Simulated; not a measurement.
# Ba2PdO3, revPBE with spin-orbit coupling: a self-consistent calculation at fixed positions

Program: an electronic-structure code (development build), plane waves with its own PAW datasets. The cell is strained, with displaced atoms. It was generated, and needn't be a real material.

## Input

Lengths are in Å, energies in eV and positions fractional. Keys for the starting density, mixing and convergence are left out.

```yaml
crystal:
  lattice:
    - [-0.002072, -0.004321, 3.84019]
    - [-0.001622, -4.078141, 0.004596]
    - [6.682075, 2.043882, -1.925995]
  atoms:
    - { symbol: Ba, position: [0.37035, 0.374235, 0.706856] }
    - { symbol: Ba, position: [0.612622, 0.603625, 0.295804] }
    - { symbol: Pd, position: [0.954777, 0.0218, 0.963315] }
    - { symbol: O, position: [0.989682, 0.500515, 0.996483] }
    - { symbol: O, position: [0.132336, 0.078093, 0.271059] }
    - { symbol: O, position: [0.852745, 0.764448, 0.682446] }
kpoints:
  mp_grid: { grid: [5, 5, 3], shift: [0.5, 0.5, 0.5] }
magnetization:
  noncollinear: true
  spin_orbit: true
scf:
  occupations: { method: fermi_dirac }
hamiltonian:
  pseudopotentials: { kind: paw_fr }
  xc: revpbe
basis:
  ecutwfc: 420
```

## Result

- Free energy: -20611.6585 eV per cell, -3435.2764 eV per atom (its zero depends on the PAW datasets)
- Energy extrapolated to zero smearing: -20611.6480 eV per cell
- Valence electrons: 56
- k-points at the start of the run: 38
- Spin: spinor wavefunctions, with every site's spin moment under 0.01 μB

Electrons near each atom are the smooth valence density's integral over a sphere (radii in Å: Ba 1.40, Pd 1.40, O 0.95). The spheres may overlap, only waves up to 11 Å⁻¹ are summed, and the values aren't ionic charges.

| Atom | Electrons |
|---|---|
| Ba 1 | 7.49 |
| Ba 2 | 7.44 |
| Pd 3 | 17.72 |
| O 4 | 5.68 |
| O 5 | 5.59 |
| O 6 | 5.70 |

Long-wave Fourier components of the smooth valence density, as its integral over the cell times exp(-iG·r), in electrons:

| h k l | d, Å | Re | Im |
|---|---|---|---|
| 0 0 1 | 6.680 | 14.2 | 3.38 |
| 0 1 -1 | 3.901 | 9.60 | -2.84 |
| 0 1 0 | 3.900 | 5.77 | 0.31 |
| 1 0 -1 | 3.692 | 19.5 | 0.11 |
| 1 0 0 | 3.690 | 17.2 | 3.96 |
| 0 0 2 | 3.340 | 0.95 | 3.56 |
| 0 1 -2 | 3.009 | 3.74 | -7.45 |
| 0 1 1 | 3.006 | 5.96 | -3.85 |
| 1 0 -2 | 2.910 | 13.6 | 0.63 |
| 1 0 1 | 2.907 | 11.7 | 4.60 |
| 1 1 -1 | 2.799 | 20.2 | 3.01 |
| 1 -1 0 | 2.793 | 19.4 | 0.34 |
| 1 1 -2 | 2.583 | 0.46 | -4.17 |
| 1 1 0 | 2.580 | 4.27 | 0.10 |

This state isn't known to be the ground state.
